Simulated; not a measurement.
# Ni2F2Br2, r2SCAN: a self-consistent calculation at fixed positions

Program: an electronic-structure code (development build), plane waves with its own PAW datasets. The cell is a known structure type with other elements put in, at an estimated volume. It was generated, and needn't be a real material.

## Input

Lengths are in Å, energies in eV and positions fractional. Keys for the starting density, mixing and convergence are left out.

```yaml
crystal:
  lattice:
    - [3.90846973, 0.0, 0.0]
    - [0.0, 3.33319745, 0.0]
    - [0.0, 0.0, 8.29268513]
  atoms:
    - { symbol: Ni, position: [0.0, 0.5, 0.08] }
    - { symbol: Ni, position: [0.5, 0.0, 0.92] }
    - { symbol: F, position: [0.0, 0.0, 0.95] }
    - { symbol: F, position: [0.5, 0.5, 0.05] }
    - { symbol: Br, position: [0.0, 0.0, 0.33] }
    - { symbol: Br, position: [0.5, 0.5, 0.67] }
kpoints:
  mp_grid: { grid: [5, 5, 2], shift: [0.5, 0.5, 0.0] }
magnetization:
  spin_polarized: false
scf:
  occupations: { method: methfessel_paxton, width: 0.0604 }
  lower_state_search: "off"
hamiltonian:
  pseudopotentials: { kind: paw }
  xc: r2scan
basis:
  ecutwfc: 500
```

## Result

- Free energy: -18894.1004 eV per cell, -3149.0167 eV per atom (its zero depends on the PAW datasets)
- Energy extrapolated to zero smearing: -18894.1006 eV per cell
- Valence electrons: 64
- k-points at the start of the run: 18
- Spin: not polarised

Electrons near each atom are the smooth valence density's integral over a sphere (radii in Å: Ni 1.38, F 0.96, Br 1.40). The spheres may overlap, only waves up to 11 Å⁻¹ are summed, and the values aren't ionic charges.

| Atom | Electrons |
|---|---|
| Ni 1 | 17.67 |
| Ni 2 | 17.67 |
| F 3 | 6.80 |
| F 4 | 6.80 |
| Br 5 | 5.97 |
| Br 6 | 5.97 |

Long-wave Fourier components of the smooth valence density, as its integral over the cell times exp(-iG·r), in electrons:

| h k l | d, Å | Re | Im |
|---|---|---|---|
| 0 0 1 | 8.293 | 36.8 | 0.00 |
| 0 0 2 | 4.146 | 21.3 | 0.00 |
| 1 0 1 | 3.535 | 0.00 | -16.7 |
| 1 0 -1 | 3.535 | 0.00 | 16.7 |
| 0 1 1 | 3.093 | 0.00 | 11.3 |
| 0 1 -1 | 3.093 | 0.00 | -11.3 |
| 1 0 2 | 2.844 | 0.00 | -12.0 |
| 1 0 -2 | 2.844 | 0.00 | 12.0 |
| 0 0 3 | 2.764 | 12.4 | 0.00 |
| 0 1 2 | 2.598 | 0.00 | 30.6 |
| 0 1 -2 | 2.598 | 0.00 | -30.6 |
| 1 1 0 | 2.536 | -11.2 | 0.00 |
| 1 -1 0 | 2.536 | -11.2 | 0.00 |
| 1 1 1 | 2.425 | -13.8 | 0.00 |

This state isn't known to be the ground state.
